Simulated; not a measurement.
# Mn2Se2, r2SCAN +U: a self-consistent calculation at fixed positions

Program: an electronic-structure code (development build), plane waves with its own PAW datasets. The cell is a known structure type with other elements put in, at an estimated volume. It was generated, and needn't be a real material.

## Input

Lengths are in Å, energies in eV and positions fractional. Keys for the starting density, mixing and convergence are left out.

```yaml
crystal:
  lattice:
    - [5.46759834, 2.73379917, 2.73379917]
    - [2.73379917, 5.46759834, 2.73379917]
    - [2.73379917, 2.73379917, 5.46759834]
  atoms:
    - { symbol: Mn, position: [0.0, 0.0, 0.0], spin: 5.0 }
    - { symbol: Mn, position: [0.5, 0.5, 0.5], spin: 5.0 }
    - { symbol: Se, position: [0.25, 0.25, 0.25] }
    - { symbol: Se, position: [0.75, 0.75, 0.75] }
kpoints:
  mp_grid: { grid: [6, 6, 6], shift: [0.5, 0.5, 0.5] }
magnetization:
  spin_polarized: true
scf:
  occupations: { method: fermi_dirac }
hamiltonian:
  pseudopotentials: { kind: paw }
  xc: r2scan
  hubbard:
    projectors: all-electron-ortho-atomic
    sites: [{ species: Mn, l: d, u_eff: 5.41 }]
basis:
  ecutwfc: 500
```

## Result

- Free energy: -18766.2872 eV per cell, -4691.5718 eV per atom (its zero depends on the PAW datasets)
- Energy extrapolated to zero smearing: -18766.2866 eV per cell
- Valence electrons: 62
- k-points at the start of the run: 28
- Spin: collinear
- Total spin moment of the cell: about 10.0 μB

Electrons near each atom are the smooth valence density's integral over a sphere (radii in Å: Mn 1.40, Se 1.40). The spheres may overlap, only waves up to 11 Å⁻¹ are summed, and the values aren't ionic charges. The spin moments are the program's own, from other spheres that don't overlap.

| Atom | Electrons | Spin moment, μB |
|---|---|---|
| Mn 1 | 13.74 | 4.67 |
| Mn 2 | 13.74 | 4.67 |
| Se 3 | 15.28 | 0.04 |
| Se 4 | 15.28 | 0.04 |

Long-wave Fourier components of the smooth valence density, as its integral over the cell times exp(-iG·r), in electrons:

| h k l | d, Å | Re | Im |
|---|---|---|---|
| 2 2 2 | 3.157 | -1.55 | 0.00 |
| 0 1 1 | 3.157 | -1.55 | 0.00 |
| 1 0 1 | 3.157 | -1.55 | 0.00 |
| 1 1 0 | 3.157 | -1.55 | 0.00 |
| 1 1 2 | 2.734 | 39.9 | 0.00 |
| 1 2 1 | 2.734 | 39.9 | 0.00 |
| 2 1 1 | 2.734 | 39.9 | 0.00 |
| 2 3 3 | 1.933 | 29.6 | 0.00 |
| 3 2 3 | 1.933 | 29.6 | 0.00 |
| 3 3 2 | 1.933 | 29.6 | 0.00 |
| 0 1 -1 | 1.933 | 29.6 | 0.00 |
| 1 0 -1 | 1.933 | 29.6 | 0.00 |
| 1 -1 0 | 1.933 | 29.6 | 0.00 |
| 3 3 4 | 1.649 | -0.28 | 0.00 |

This state isn't known to be the ground state.
